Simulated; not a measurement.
# As4Te6, PBE: a self-consistent calculation at fixed positions

Program: an electronic-structure code (development build), plane waves with its own PAW datasets. The cell is a known structure type with other elements put in, at an estimated volume. It was generated, and needn't be a real material.

## Input

Lengths are in Å, energies in eV and positions fractional. Keys for the starting density, mixing and convergence are left out.

```yaml
crystal:
  lattice:
    - [0.0, 3.915759, 0.0]
    - [7.017923, -1.95788, 0.0]
    - [0.85183, 0.0, -9.736457]
  atoms:
    - { symbol: As, position: [0.205, 0.41, 0.855], spin: 0.1 }
    - { symbol: As, position: [0.795, 0.59, 0.145], spin: 0.1 }
    - { symbol: As, position: [0.615, 0.23, 0.555], spin: 0.1 }
    - { symbol: As, position: [0.385, 0.77, 0.445], spin: 0.1 }
    - { symbol: Te, position: [0.032, 0.064, 0.718], spin: 0.1 }
    - { symbol: Te, position: [0.968, 0.936, 0.282], spin: 0.1 }
    - { symbol: Te, position: [0.78, 0.56, 0.663], spin: 0.1 }
    - { symbol: Te, position: [0.22, 0.44, 0.337], spin: 0.1 }
    - { symbol: Te, position: [0.375, 0.75, 0.966], spin: 0.1 }
    - { symbol: Te, position: [0.625, 0.25, 0.034], spin: 0.1 }
kpoints:
  mp_grid: { grid: [5, 3, 2], shift: [0.5, 0.5, 0.5] }
magnetization:
  spin_polarized: true
scf:
  occupations: { method: fermi_dirac, width: 0.0235 }
hamiltonian:
  pseudopotentials: { kind: paw }
  xc: pbe
basis:
  ecutwfc: 420
total_charge: -1.0
```

## Result

- Free energy: -61292.9008 eV per cell, -6129.2901 eV per atom (its zero depends on the PAW datasets)
- Energy extrapolated to zero smearing: -61292.8958 eV per cell
- Valence electrons: 157
- k-points at the start of the run: 15
- Spin: collinear, with every site's spin moment under 0.01 μB

Electrons near each atom are the smooth valence density's integral over a sphere (radii in Å: As 1.40, Te 1.40). The spheres may overlap, only waves up to 11 Å⁻¹ are summed, and the values aren't ionic charges.

| Atom | Electrons |
|---|---|
| As 1 | 14.02 |
| As 2 | 14.02 |
| As 3 | 13.96 |
| As 4 | 13.96 |
| Te 5 | 14.12 |
| Te 6 | 14.12 |
| Te 7 | 14.15 |
| Te 8 | 14.15 |
| Te 9 | 14.14 |
| Te 10 | 14.14 |

Long-wave Fourier components of the smooth valence density, as its integral over the cell times exp(-iG·r), in electrons:

| h k l | d, Å | Re | Im |
|---|---|---|---|
| 0 0 1 | 9.736 | -1.61 | 0.00 |
| 0 1 0 | 6.991 | -20.0 | 0.00 |
| 0 1 1 | 5.929 | 7.54 | 0.00 |
| 0 1 -1 | 5.458 | -24.5 | 0.00 |
| 0 0 2 | 4.868 | 1.22 | 0.00 |
| 0 1 2 | 4.169 | -10.9 | 0.00 |
| 0 1 -2 | 3.841 | 5.59 | 0.00 |
| 1 0 0 | 3.771 | -0.46 | 0.00 |
| 1 -1 0 | 3.771 | -0.45 | 0.00 |
| 1 -1 -1 | 3.544 | -0.40 | 0.00 |
| 1 0 1 | 3.544 | -0.41 | 0.00 |
| 0 2 0 | 3.496 | -2.98 | 0.00 |
| 1 0 -1 | 3.489 | -2.93 | 0.00 |
| 1 -1 1 | 3.489 | -2.94 | 0.00 |

This state isn't known to be the ground state.
